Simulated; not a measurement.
# CuO2CaBr2, a composed functional +U: a self-consistent calculation at fixed positions

Program: an electronic-structure code (development build), plane waves with its own PAW datasets. The cell is a crystal's, with a point defect. It was generated, and needn't be a real material.

## Input

Lengths are in Å, energies in eV and positions fractional. Keys for the starting density, mixing and convergence are left out.

```yaml
crystal:
  lattice:
    - [-0.001647, 3.895258, 0.001515]
    - [3.89232, -0.001647, 0.00203]
    - [1.940815, 1.943431, -8.669976]
  atoms:
    - { symbol: Cu, position: [0.97879, 0.006837, 0.016232] }
    - { symbol: O, position: [0.441439, 0.007742, 0.997998] }
    - { symbol: O, position: [0.968619, 0.505238, 0.014605] }
    - { symbol: Ca, position: [0.386435, 0.414603, 0.203568] }
    - { symbol: Br, position: [0.213999, 0.145549, 0.670235] }
    - { symbol: Br, position: [0.78777, 0.790076, 0.355326] }
kpoints:
  mp_grid: { grid: [5, 5, 2], shift: [0.5, 0.0, 0.5] }
magnetization:
  spin_polarized: false
scf:
  occupations: { method: methfessel_paxton, width: 0.0162 }
  lower_state_search: "off"
hamiltonian:
  pseudopotentials: { kind: paw }
  xc: { exchange: { rpbe: 0.26, b88: 0.74 }, correlation: pbesol }
  hubbard:
    projectors: all-electron-ortho-atomic
    sites: [{ species: Cu, l: d, u: 5.32, j: 0.69 }]
basis:
  ecutwfc: 420
```

## Result

- Free energy: -15202.1757 eV per cell, -2533.6959 eV per atom (its zero depends on the PAW datasets)
- Energy extrapolated to zero smearing: -15202.1754 eV per cell
- Valence electrons: 55
- k-points at the start of the run: 25
- Spin: not polarised

Electrons near each atom are the smooth valence density's integral over a sphere (radii in Å: Cu 1.40, O 0.95, Ca 1.40, Br 1.40). The spheres may overlap, only waves up to 11 Å⁻¹ are summed, and the values aren't ionic charges.

| Atom | Electrons |
|---|---|
| Cu 1 | 19.14 |
| O 2 | 5.53 |
| O 3 | 5.52 |
| Ca 4 | 8.43 |
| Br 5 | 5.75 |
| Br 6 | 6.11 |

Eigenvalues of the Hubbard occupation matrices (for one spin):

- Cu 1 3d: 0.73 0.97 0.99 0.99 1.00

Long-wave Fourier components of the smooth valence density, as its integral over the cell times exp(-iG·r), in electrons:

| h k l | d, Å | Re | Im |
|---|---|---|---|
| 0 0 1 | 8.672 | 25.5 | -10.3 |
| 0 0 2 | 4.336 | 16.9 | -7.47 |
| 1 0 0 | 3.801 | 12.7 | -2.92 |
| 1 0 1 | 3.800 | 16.0 | 2.10 |
| 0 1 0 | 3.799 | 13.4 | -3.28 |
| 0 1 1 | 3.797 | 14.8 | 3.04 |
| 1 0 -1 | 3.232 | 10.9 | -2.67 |
| 0 1 -1 | 3.230 | 10.0 | -7.18 |
| 1 0 2 | 3.229 | 10.5 | 3.84 |
| 0 1 2 | 3.227 | 10.6 | 2.23 |
| 0 0 3 | 2.891 | 22.6 | -2.99 |
| 1 -1 0 | 2.755 | 15.4 | -0.27 |
| 1 1 1 | 2.752 | 15.4 | -1.47 |
| 1 -1 1 | 2.625 | 6.70 | -5.31 |

This state isn't known to be the ground state.
